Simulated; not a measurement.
# HgP2K4, a composed functional: a self-consistent calculation at fixed positions

Program: an electronic-structure code (development build), plane waves with its own PAW datasets. The cell is a known structure type with other elements put in, then strained and with its atoms displaced. It was generated, and needn't be a real material.

## Input

Lengths are in Å, energies in eV and positions fractional. Keys for the starting density, mixing and convergence are left out.

```yaml
crystal:
  lattice:
    - [2.789744, 4.821062, -0.01813]
    - [-2.72963, 4.786355, -0.039421]
    - [-2.715562, 1.530652, 8.767591]
  atoms:
    - { symbol: Hg, position: [0.987632, 0.997943, 0.035389] }
    - { symbol: P, position: [0.118875, 0.806303, 0.256998] }
    - { symbol: P, position: [0.925653, 0.164036, 0.719401] }
    - { symbol: K, position: [0.330243, 0.218068, 0.172215] }
    - { symbol: K, position: [0.615538, 0.810694, 0.834592] }
    - { symbol: K, position: [0.219249, 0.555297, 0.656001] }
    - { symbol: K, position: [0.761675, 0.412232, 0.370066] }
kpoints:
  mp_grid: { grid: [2, 3, 1], shift: [0, 0, 0] }
magnetization:
  spin_polarized: false
scf:
  occupations: { method: cold, width: 0.0212 }
hamiltonian:
  pseudopotentials: { kind: paw }
  xc:
    exchange: pbe
    correlation: pbe
    exx: { coeff: 0.424, omega: 0.18 }
basis:
  ecutwfc: 420
```

## Result

The hybrid ran on the mesh above. Its free energy and density were then corrected to a 4×4×2 mesh, by adding the change that a PBE run showed between the two meshes.

- Free energy: -21489.7587 eV per cell, -3069.9655 eV per atom (its zero depends on the PAW datasets)
- Valence electrons: 66
- k-points at the start of the run: 4
- Spin: not polarised

Electrons near each atom are the smooth valence density's integral over a sphere (radii in Å: Hg 1.40, P 1.39, K 1.40). The spheres may overlap, only waves up to 11 Å⁻¹ are summed, and the values aren't ionic charges.

| Atom | Electrons |
|---|---|
| Hg 1 | 19.04 |
| P 2 | 5.35 |
| P 3 | 4.29 |
| K 4 | 7.88 |
| K 5 | 7.86 |
| K 6 | 7.86 |
| K 7 | 7.86 |

Long-wave Fourier components of the smooth valence density, as its integral over the cell times exp(-iG·r), in electrons:

| h k l | d, Å | Re | Im |
|---|---|---|---|
| 0 0 1 | 8.787 | 15.0 | -3.40 |
| 1 1 0 | 4.736 | 14.2 | 0.82 |
| 1 0 0 | 4.734 | 15.6 | -0.85 |
| 0 1 1 | 4.673 | 15.5 | -1.24 |
| 1 0 -1 | 4.519 | 12.1 | 3.36 |
| 1 1 1 | 4.495 | 4.49 | -3.11 |
| 0 1 0 | 4.495 | 10.8 | -1.06 |
| 0 0 2 | 4.394 | -2.28 | -7.07 |
| 1 1 -1 | 3.904 | 7.78 | 5.67 |
| 1 0 1 | 3.888 | 7.34 | -3.89 |
| 0 1 2 | 3.835 | 5.81 | -5.93 |
| 0 1 -1 | 3.556 | 30.5 | 4.34 |
| 1 0 -2 | 3.553 | 29.5 | 13.2 |
| 1 1 2 | 3.529 | 27.5 | -5.05 |

This state isn't known to be the ground state.
